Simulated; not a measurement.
# Al2Mn2, PBE: a self-consistent calculation at fixed positions

Program: an electronic-structure code (development build), plane waves with its own PAW datasets. The cell is a known structure type with other elements put in, then strained and with its atoms displaced. It was generated, and needn't be a real material.

## Input

Lengths are in Å, energies in eV and positions fractional. Keys for the starting density, mixing and convergence are left out.

```yaml
crystal:
  lattice:
    - [2.719168, 0.005826, 0.018965]
    - [-1.354538, 2.360436, 0.00405]
    - [-1.300785, 0.831932, 8.121449]
  atoms:
    - { symbol: Al, position: [0.354026, 0.640166, 0.116569] }
    - { symbol: Al, position: [0.593478, 0.368555, 0.867083] }
    - { symbol: Mn, position: [0.879625, 0.112601, 0.634137] }
    - { symbol: Mn, position: [0.142564, 0.87763, 0.369561] }
kpoints:
  mp_grid: { grid: [8, 8, 3], shift: [0.0, 0.0, 0.5] }
magnetization:
  spin_polarized: false
scf:
  occupations: { method: fermi_dirac }
  lower_state_search: "off"
hamiltonian:
  pseudopotentials: { kind: paw }
  xc: pbe
basis:
  ecutwfc: 420
```

## Result

- Free energy: -8871.8424 eV per cell, -2217.9606 eV per atom (its zero depends on the PAW datasets)
- Energy extrapolated to zero smearing: -8871.7729 eV per cell
- Valence electrons: 36
- k-points at the start of the run: 98
- Spin: not polarised

Electrons near each atom are the smooth valence density's integral over a sphere (radii in Å: Al 1.40, Mn 1.40). The spheres may overlap, only waves up to 11 Å⁻¹ are summed, and the values aren't ionic charges.

| Atom | Electrons |
|---|---|
| Al 1 | 2.61 |
| Al 2 | 2.73 |
| Mn 3 | 14.73 |
| Mn 4 | 14.60 |

Long-wave Fourier components of the smooth valence density, as the integral over the cell of the density times exp(-iG·r), in electrons:

| h k l | d, Å | Re | Im |
|---|---|---|---|
| 0 0 1 | 8.125 | -15.7 | 0.41 |
| 0 0 2 | 4.063 | -2.26 | 0.05 |
| 0 0 3 | 2.708 | 15.0 | -0.62 |
| 1 0 0 | 2.354 | 11.7 | -0.83 |
| 0 1 0 | 2.350 | 12.7 | 0.38 |
| 1 -1 -1 | 2.340 | 12.6 | -1.16 |
| 1 -1 0 | 2.313 | 0.13 | -0.01 |
| 1 0 -1 | 2.310 | 1.49 | -0.09 |
| 1 0 1 | 2.215 | -16.3 | 1.35 |
| 0 1 -1 | 2.195 | -16.1 | -0.70 |
| 1 -1 -2 | 2.190 | -16.0 | 1.25 |
| 0 1 2 | 2.136 | -11.8 | -0.09 |
| 1 -1 1 | 2.124 | -11.8 | 1.29 |
| 1 0 -2 | 2.110 | -12.5 | 0.57 |

This state isn't known to be the ground state. Spin polarisation was switched off, and a magnetic state may lie much lower.
